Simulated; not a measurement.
# Sb2Ni2Sm, PBE: a self-consistent calculation at fixed positions

Program: an electronic-structure code (development build), plane waves with its own PAW datasets. The cell is strained, with displaced atoms. It was generated, and needn't be a real material.

## Input

Lengths are in Å, energies in eV and positions fractional. Keys for the starting density, mixing and convergence are left out.

```yaml
crystal:
  lattice:
    - [0.00862, 4.329676, -0.012866]
    - [4.321793, 0.00862, 0.068435]
    - [2.086445, 2.183955, -4.900114]
  atoms:
    - { symbol: Sb, position: [0.378589, 0.3645, 0.2505] }
    - { symbol: Sb, position: [0.610388, 0.639312, 0.742543] }
    - { symbol: Ni, position: [0.751017, 0.242045, 0.49496] }
    - { symbol: Ni, position: [0.232796, 0.758708, 0.501887] }
    - { symbol: Sm, position: [0.009279, 0.991866, 0.000672] }
kpoints:
  mp_grid: { grid: [5, 5, 4], shift: [0.0, 0.5, 0.5] }
magnetization:
  spin_polarized: false
scf:
  occupations: { method: gaussian, width: 0.2166 }
  lower_state_search: "off"
hamiltonian:
  pseudopotentials: { kind: paw }
  xc: pbe
basis:
  ecutwfc: 420
```

## Result

- Free energy: -32890.4611 eV per cell, -6578.0922 eV per atom (its zero depends on the PAW datasets)
- Energy extrapolated to zero smearing: -32890.1099 eV per cell
- Valence electrons: 82
- k-points at the start of the run: 50
- Spin: not polarised

Electrons near each atom are the smooth valence density's integral over a sphere (radii in Å: Sb 1.40, Ni 1.38, Sm 1.40). The spheres may overlap, only waves up to 11 Å⁻¹ are summed, and the values aren't ionic charges.

| Atom | Electrons |
|---|---|
| Sb 1 | 13.57 |
| Sb 2 | 13.58 |
| Ni 3 | 17.91 |
| Ni 4 | 17.91 |
| Sm 5 | 13.76 |

Long-wave Fourier components of the smooth valence density, as its integral over the cell times exp(-iG·r), in electrons:

| h k l | d, Å | Re | Im |
|---|---|---|---|
| 0 0 1 | 4.926 | -20.5 | -0.39 |
| 0 1 0 | 4.004 | -1.56 | 0.73 |
| 1 0 1 | 3.973 | -4.16 | -1.55 |
| 1 0 0 | 3.955 | -3.49 | -1.11 |
| 0 1 1 | 3.911 | -7.42 | 0.34 |
| 1 1 1 | 3.064 | -0.72 | -0.92 |
| 1 -1 0 | 3.052 | -0.84 | -1.60 |
| 0 1 -1 | 2.655 | 19.2 | 0.01 |
| 1 -1 1 | 2.626 | 30.2 | 0.57 |
| 1 0 2 | 2.624 | 20.1 | 0.48 |
| 1 1 0 | 2.624 | 32.6 | 1.17 |
| 1 0 -1 | 2.609 | 16.1 | -0.35 |
| 1 1 2 | 2.581 | 32.0 | 1.58 |
| 0 1 2 | 2.575 | 20.3 | 0.69 |

This state isn't known to be the ground state.
